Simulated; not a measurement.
# Ca5SrN2P2, r2SCAN: a self-consistent calculation at fixed positions

Program: an electronic-structure code (development build), plane waves with its own PAW datasets. The cell is a crystal's, with a point defect. It was generated, and needn't be a real material.

## Input

Lengths are in Å, energies in eV and positions fractional. Keys for the starting density, mixing and convergence are left out.

```yaml
crystal:
  lattice:
    - [4.829296, -0.021684, -4.839756]
    - [-0.011414, 4.847346, 0.010269]
    - [4.826728, -0.001145, 4.837188]
  atoms:
    - { symbol: Ca, position: [0.256406, 0.483196, 0.748257] }
    - { symbol: Ca, position: [0.729436, 0.482685, 0.258865] }
    - { symbol: Ca, position: [0.008711, 0.999712, 0.486092] }
    - { symbol: Ca, position: [0.521503, 0.975461, 0.004635] }
    - { symbol: Ca, position: [0.232856, 0.509819, 0.260231] }
    - { symbol: Sr, position: [0.751305, 0.464265, 0.751733] }
    - { symbol: "N", position: [0.996921, 0.514647, 0.506054] }
    - { symbol: "N", position: [0.499852, 0.4972, 0.987398] }
    - { symbol: P, position: [0.002776, 0.947587, 0.991656] }
    - { symbol: P, position: [0.492817, 0.02684, 0.469593] }
kpoints:
  mp_grid: { grid: [3, 4, 3], shift: [0.5, 0.0, 0.0] }
magnetization:
  spin_polarized: false
scf:
  occupations: { method: fermi_dirac }
  lower_state_search: "off"
hamiltonian:
  pseudopotentials: { kind: paw }
  xc: r2scan
total_charge: 2
basis:
  ecutwfc: 500
```

## Result

- Free energy: -14975.6991 eV per cell, -1497.5699 eV per atom (its zero depends on the PAW datasets)
- Energy extrapolated to zero smearing: -14975.5685 eV per cell
- Valence electrons: 78
- k-points at the start of the run: 19
- Spin: not polarised

Electrons near each atom are the smooth valence density's integral over a sphere (radii in Å: Ca 1.40, Sr 1.40, N 1.02, P 1.39). The spheres may overlap, only waves up to 11 Å⁻¹ are summed, and the values aren't ionic charges.

| Atom | Electrons |
|---|---|
| Ca 1 | 8.44 |
| Ca 2 | 8.41 |
| Ca 3 | 8.42 |
| Ca 4 | 8.43 |
| Ca 5 | 8.41 |
| Sr 6 | 8.14 |
| N 7 | 4.75 |
| N 8 | 4.74 |
| P 9 | 4.10 |
| P 10 | 4.15 |

Long-wave Fourier components of the smooth valence density, as its integral over the cell times exp(-iG·r), in electrons:

| h k l | d, Å | Re | Im |
|---|---|---|---|
| 1 0 0 | 6.837 | -0.41 | 0.17 |
| 0 0 1 | 6.833 | -0.95 | -1.32 |
| 0 1 0 | 4.847 | -16.8 | -0.62 |
| 1 0 -1 | 4.838 | -17.7 | 1.49 |
| 1 0 1 | 4.828 | -16.7 | 1.83 |
| 1 -1 0 | 3.966 | -1.27 | 0.04 |
| 0 1 -1 | 3.954 | -0.97 | 2.93 |
| 0 1 1 | 3.953 | 2.33 | 1.11 |
| 1 1 0 | 3.942 | 2.02 | 2.21 |
| 1 -1 -1 | 3.432 | 1.34 | 1.10 |
| 1 -1 1 | 3.429 | -0.71 | 2.96 |
| 2 0 0 | 3.418 | 1.17 | -4.35 |
| 1 1 -1 | 3.417 | 0.82 | 0.28 |
| 0 0 2 | 3.417 | 0.82 | 3.62 |

This state isn't known to be the ground state.
